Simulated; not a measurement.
# C4OH8, a composed functional: a self-consistent calculation at fixed positions

Program: an electronic-structure code (development build), plane waves with its own PAW datasets. The system is an isolated atom, molecule or cluster in a periodic box.

## Input

Lengths are in Å, energies in eV and positions fractional. Keys for the starting density, mixing and convergence are left out.

```yaml
crystal:
  lattice:
    - [15.107742, 0.0, 0.0]
    - [0.0, 14.985362, 0.0]
    - [0.0, 0.0, 14.406479]
  atoms:
    - { symbol: C, position: [0.427535981, 0.482048157, 0.525206681] }
    - { symbol: C, position: [0.485270772, 0.570959682, 0.530859433] }
    - { symbol: O, position: [0.579809136, 0.568530056, 0.497919204] }
    - { symbol: C, position: [0.57361947, 0.483543881, 0.453485018] }
    - { symbol: C, position: [0.490890329, 0.430209171, 0.472168844] }
    - { symbol: H, position: [0.372649871, 0.493382029, 0.476127362] }
    - { symbol: H, position: [0.416537807, 0.455345592, 0.583233414] }
    - { symbol: H, position: [0.474703894, 0.586441192, 0.60921069] }
    - { symbol: H, position: [0.442695033, 0.62430683, 0.486600779] }
    - { symbol: H, position: [0.567164234, 0.493157063, 0.39078931] }
    - { symbol: H, position: [0.627350129, 0.445683577, 0.472925382] }
    - { symbol: H, position: [0.468578051, 0.408520759, 0.414015248] }
    - { symbol: H, position: [0.508799683, 0.37569317, 0.514519013] }
kpoints:
  mp_grid: { grid: [1, 1, 1], shift: [0.0, 0.0, 0.0] }
magnetization:
  spin_polarized: false
scf:
  occupations: { method: fermi_dirac }
  lower_state_search: "off"
hamiltonian:
  pseudopotentials: { kind: paw }
  xc: { exchange: b88, correlation: pbe }
total_charge: 1
basis:
  ecutwfc: 420
```

## Result

- Free energy: -1692.2628 eV per cell, -130.1741 eV per atom (its zero depends on the PAW datasets)
- Energy extrapolated to zero smearing: -1692.1737 eV per cell
- Valence electrons: 29
- k-points at the start of the run: 1
- Spin: not polarised

Electrons near each atom are the smooth valence density's integral over a sphere (radii in Å: C 1.06, O 0.95, H 0.66). The spheres may overlap, only waves up to 11 Å⁻¹ are summed, and the values aren't ionic charges.

| Atom | Electrons |
|---|---|
| C 1 | 4.84 |
| C 2 | 4.32 |
| O 3 | 5.71 |
| C 4 | 5.06 |
| C 5 | 5.00 |
| H 6 | 0.86 |
| H 7 | 1.09 |
| H 8 | 0.75 |
| H 9 | 0.72 |
| H 10 | 1.11 |
| H 11 | 0.95 |
| H 12 | 1.07 |
| H 13 | 0.91 |

Long-wave Fourier components of the smooth valence density, as its integral over the cell times exp(-iG·r), in electrons:

| h k l | d, Å | Re | Im |
|---|---|---|---|
| 1 0 0 | 15.108 | -26.1 | 1.59 |
| 0 1 0 | 14.985 | -26.3 | 0.95 |
| 0 0 1 | 14.406 | -27.5 | -0.81 |
| 1 1 0 | 10.639 | 22.7 | -2.28 |
| 1 -1 0 | 10.639 | 24.4 | -0.65 |
| 1 0 1 | 10.426 | 25.9 | -0.89 |
| 1 0 -1 | 10.426 | 23.4 | -2.22 |
| 0 1 1 | 10.386 | 23.9 | -0.17 |
| 0 1 -1 | 10.386 | 25.8 | -1.77 |
| 1 1 1 | 8.558 | -21.7 | 1.54 |
| 1 1 -1 | 8.558 | -21.2 | 2.96 |
| 1 -1 1 | 8.558 | -25.3 | -0.02 |
| 1 -1 -1 | 8.558 | -21.0 | 1.22 |
| 2 0 0 | 7.554 | 18.6 | -2.50 |

This state isn't known to be the ground state.
